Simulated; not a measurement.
# Tl4Cl4, r2SCAN: a self-consistent calculation at fixed positions

Program: an electronic-structure code (development build), plane waves with its own PAW datasets. The cell is disordered. It was generated, and needn't be a real material.

## Input

Lengths are in Å, energies in eV and positions fractional. Keys for the starting density, mixing and convergence are left out.

```yaml
crystal:
  lattice:
    - [7.326871, -1.831947, -0.185626]
    - [-0.386798, 6.023727, -0.671612]
    - [0.01937, 0.234202, 6.230224]
  atoms:
    - { symbol: Tl, position: [0.099719, 0.695016, 0.527614] }
    - { symbol: Tl, position: [0.808498, 0.131491, 0.616757] }
    - { symbol: Tl, position: [0.634761, 0.491334, 0.298514] }
    - { symbol: Tl, position: [0.028607, 0.936533, 0.043241] }
    - { symbol: Cl, position: [0.616631, 0.640739, 0.811657] }
    - { symbol: Cl, position: [0.464953, 0.918481, 0.261027] }
    - { symbol: Cl, position: [0.443931, 0.150322, 0.872915] }
    - { symbol: Cl, position: [0.24289, 0.247652, 0.50382] }
kpoints:
  mp_grid: { grid: [3, 3, 3], shift: [0.0, 0.5, 0.0] }
magnetization:
  spin_polarized: false
scf:
  occupations: { method: cold, width: 0.0163 }
  lower_state_search: "off"
hamiltonian:
  pseudopotentials: { kind: paw }
  xc: r2scan
basis:
  ecutwfc: 500
```

## Result

- Free energy: -50173.8149 eV per cell, -6271.7269 eV per atom (its zero depends on the PAW datasets)
- Energy extrapolated to zero smearing: -50173.8149 eV per cell
- Valence electrons: 80
- k-points at the start of the run: 14
- Spin: not polarised

Electrons near each atom are the smooth valence density's integral over a sphere (radii in Å: Tl 1.40, Cl 1.28). The spheres may overlap, only waves up to 11 Å⁻¹ are summed, and the values aren't ionic charges.

| Atom | Electrons |
|---|---|
| Tl 1 | 11.10 |
| Tl 2 | 11.11 |
| Tl 3 | 11.09 |
| Tl 4 | 11.09 |
| Cl 5 | 6.13 |
| Cl 6 | 6.13 |
| Cl 7 | 6.15 |
| Cl 8 | 6.14 |

Long-wave Fourier components of the smooth valence density, as the integral over the cell of the density times exp(-iG·r), in electrons:

| h k l | d, Å | Re | Im |
|---|---|---|---|
| 1 0 0 | 7.197 | 0.08 | 4.74 |
| 0 0 1 | 6.208 | -11.5 | 0.04 |
| 0 1 0 | 5.773 | 7.78 | 2.49 |
| 1 -1 0 | 5.365 | 6.39 | -13.1 |
| 1 0 -1 | 4.835 | -2.64 | -4.58 |
| 1 0 1 | 4.577 | -5.96 | 5.62 |
| 0 1 -1 | 4.423 | 4.55 | -1.13 |
| 1 -1 1 | 4.141 | 3.76 | -9.74 |
| 0 1 1 | 4.056 | 14.8 | 8.25 |
| 1 -1 -1 | 3.983 | 20.1 | -3.99 |
| 1 1 0 | 3.956 | 12.4 | 1.48 |
| 2 0 0 | 3.598 | 6.44 | -13.2 |
| 2 -1 0 | 3.579 | -7.83 | 3.89 |
| 1 1 -1 | 3.481 | 8.90 | -3.87 |

This state isn't known to be the ground state.
